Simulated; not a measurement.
# Pb6Sr3Al6, a composed functional: a self-consistent calculation at fixed positions

Program: an electronic-structure code (development build), plane waves with its own PAW datasets. The cell is a slab in vacuum. It was generated, and needn't be a real material.

## Input

Lengths are in Å, energies in eV and positions fractional. Keys for the starting density, mixing and convergence are left out.

```yaml
crystal:
  lattice:
    - [6.180157, 0.0, 0.0]
    - [1.489871, -4.025294, 0.0]
    - [0.0, 0.0, 20.209385]
  atoms:
    - { symbol: Pb, position: [0.396704, 0.328705, 0.100402] }
    - { symbol: Pb, position: [0.645023, 0.167446, 0.302732] }
    - { symbol: Pb, position: [0.923628, 0.987888, 0.491249] }
    - { symbol: Pb, position: [0.948167, 0.56627, 0.142217] }
    - { symbol: Pb, position: [0.192683, 0.394116, 0.331449] }
    - { symbol: Pb, position: [0.496051, 0.233855, 0.545078] }
    - { symbol: Sr, position: [0.020102, 0.042225, 0.023737] }
    - { symbol: Sr, position: [0.332576, 0.865309, 0.226484] }
    - { symbol: Sr, position: [0.60443, 0.710328, 0.423994] }
    - { symbol: Al, position: [0.746779, 0.119983, 0.179521] }
    - { symbol: Al, position: [0.020153, 0.973525, 0.386571] }
    - { symbol: Al, position: [0.320459, 0.833722, 0.55953] }
    - { symbol: Al, position: [0.596038, 0.672677, 0.080132] }
    - { symbol: Al, position: [0.911911, 0.520502, 0.262593] }
    - { symbol: Al, position: [0.148412, 0.401101, 0.477723] }
kpoints:
  mp_grid: { grid: [3, 5, 1], shift: [0.0, 0.5, 0.0] }
magnetization:
  spin_polarized: false
scf:
  occupations: { method: gaussian, width: 0.0372 }
  lower_state_search: "off"
hamiltonian:
  pseudopotentials: { kind: paw }
  xc:
    exchange: { pbe: { weight: 1.0, kappa: 0.61, mu: 0.1786 } }
    correlation: lyp
basis:
  ecutwfc: 420
```

## Result

- Free energy: -84604.1849 eV per cell, -5640.2790 eV per atom (its zero depends on the PAW datasets)
- Energy extrapolated to zero smearing: -84604.1823 eV per cell
- Valence electrons: 132
- k-points at the start of the run: 8
- Spin: not polarised

Electrons near each atom are the smooth valence density's integral over a sphere (radii in Å: Pb 1.40, Sr 1.40, Al 1.40). The spheres may overlap, only waves up to 11 Å⁻¹ are summed, and the values aren't ionic charges.

| Atom | Electrons |
|---|---|
| Pb 1 | 12.57 |
| Pb 2 | 12.52 |
| Pb 3 | 12.74 |
| Pb 4 | 12.69 |
| Pb 5 | 12.72 |
| Pb 6 | 12.61 |
| Sr 7 | 8.06 |
| Sr 8 | 8.26 |
| Sr 9 | 8.23 |
| Al 10 | 2.56 |
| Al 11 | 2.71 |
| Al 12 | 2.43 |
| Al 13 | 2.60 |
| Al 14 | 2.86 |
| Al 15 | 2.52 |

Long-wave Fourier components of the smooth valence density, as its integral over the cell times exp(-iG·r), in electrons:

| h k l | d, Å | Re | Im |
|---|---|---|---|
| 0 0 1 | 20.209 | -20.3 | -64.6 |
| 0 0 2 | 10.105 | 15.3 | -11.9 |
| 0 0 3 | 6.737 | -12.9 | -7.48 |
| 1 0 0 | 5.796 | -2.82 | -2.26 |
| 1 0 1 | 5.571 | 6.61 | -7.82 |
| 1 0 -1 | 5.571 | 12.0 | -6.12 |
| 0 0 4 | 5.052 | 4.20 | -23.6 |
| 1 0 2 | 5.028 | -0.17 | 6.75 |
| 1 0 -2 | 5.028 | 8.42 | 1.96 |
| 1 0 3 | 4.394 | 0.05 | -16.1 |
| 1 0 -3 | 4.394 | -3.06 | 2.86 |
| 0 0 5 | 4.042 | -24.5 | 11.8 |
| 0 1 0 | 4.025 | 2.70 | -17.8 |
| 1 1 0 | 4.025 | -3.35 | 23.7 |

This state isn't known to be the ground state.
